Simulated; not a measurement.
# NiCl2, r2SCAN: a self-consistent calculation at fixed positions

Program: an electronic-structure code (development build), plane waves with its own PAW datasets. The cell is a known structure type with other elements put in, at an estimated volume. It was generated, and needn't be a real material.

## Input

Lengths are in Å, energies in eV and positions fractional. Keys for the starting density, mixing and convergence are left out.

```yaml
crystal:
  lattice:
    - [1.749114, 3.029552, 0.0]
    - [-1.749114, 3.029552, 0.0]
    - [0.0, 0.0, 5.78878]
  atoms:
    - { symbol: Ni, position: [0.0, 0.0, 0.0] }
    - { symbol: Cl, position: [0.33333, 0.33334, 0.25] }
    - { symbol: Cl, position: [0.66667, 0.66666, 0.75] }
kpoints:
  mp_grid: { grid: [6, 6, 3], shift: [0.0, 0.0, 0.5] }
magnetization:
  spin_polarized: false
scf:
  occupations: { method: fermi_dirac }
  lower_state_search: "off"
hamiltonian:
  pseudopotentials: { kind: paw }
  xc: r2scan
basis:
  ecutwfc: 500
```

## Result

- Free energy: -8013.9641 eV per cell, -2671.3214 eV per atom (its zero depends on the PAW datasets)
- Energy extrapolated to zero smearing: -8013.8545 eV per cell
- Valence electrons: 32
- k-points at the start of the run: 17
- Spin: not polarised

Electrons near each atom are the smooth valence density's integral over a sphere (radii in Å: Ni 1.38, Cl 1.28). The spheres may overlap, only waves up to 11 Å⁻¹ are summed, and the values aren't ionic charges.

| Atom | Electrons |
|---|---|
| Ni 1 | 17.14 |
| Cl 2 | 6.18 |
| Cl 3 | 6.18 |

Long-wave Fourier components of the smooth valence density, as the integral over the cell of the density times exp(-iG·r), in electrons:

| h k l | d, Å | Re | Im |
|---|---|---|---|
| 0 0 1 | 5.789 | 16.4 | 0.00 |
| 0 1 0 | 3.030 | 10.1 | 0.00 |
| 1 0 0 | 3.030 | 10.1 | 0.00 |
| 1 1 0 | 3.030 | 10.1 | 0.00 |
| 0 0 2 | 2.894 | 6.72 | 0.00 |
| 0 1 1 | 2.684 | 7.73 | 0.00 |
| 0 1 -1 | 2.684 | 17.8 | 0.00 |
| 1 0 1 | 2.684 | 7.73 | 0.00 |
| 1 0 -1 | 2.684 | 17.8 | 0.00 |
| 1 1 1 | 2.684 | 17.8 | 0.00 |
| 1 1 -1 | 2.684 | 7.73 | 0.00 |
| 0 1 2 | 2.093 | 12.5 | 0.00 |
| 0 1 -2 | 2.093 | 12.6 | 0.00 |
| 1 0 2 | 2.093 | 12.5 | 0.00 |

This state isn't known to be the ground state. Spin polarisation was switched off, and a magnetic state may lie much lower.
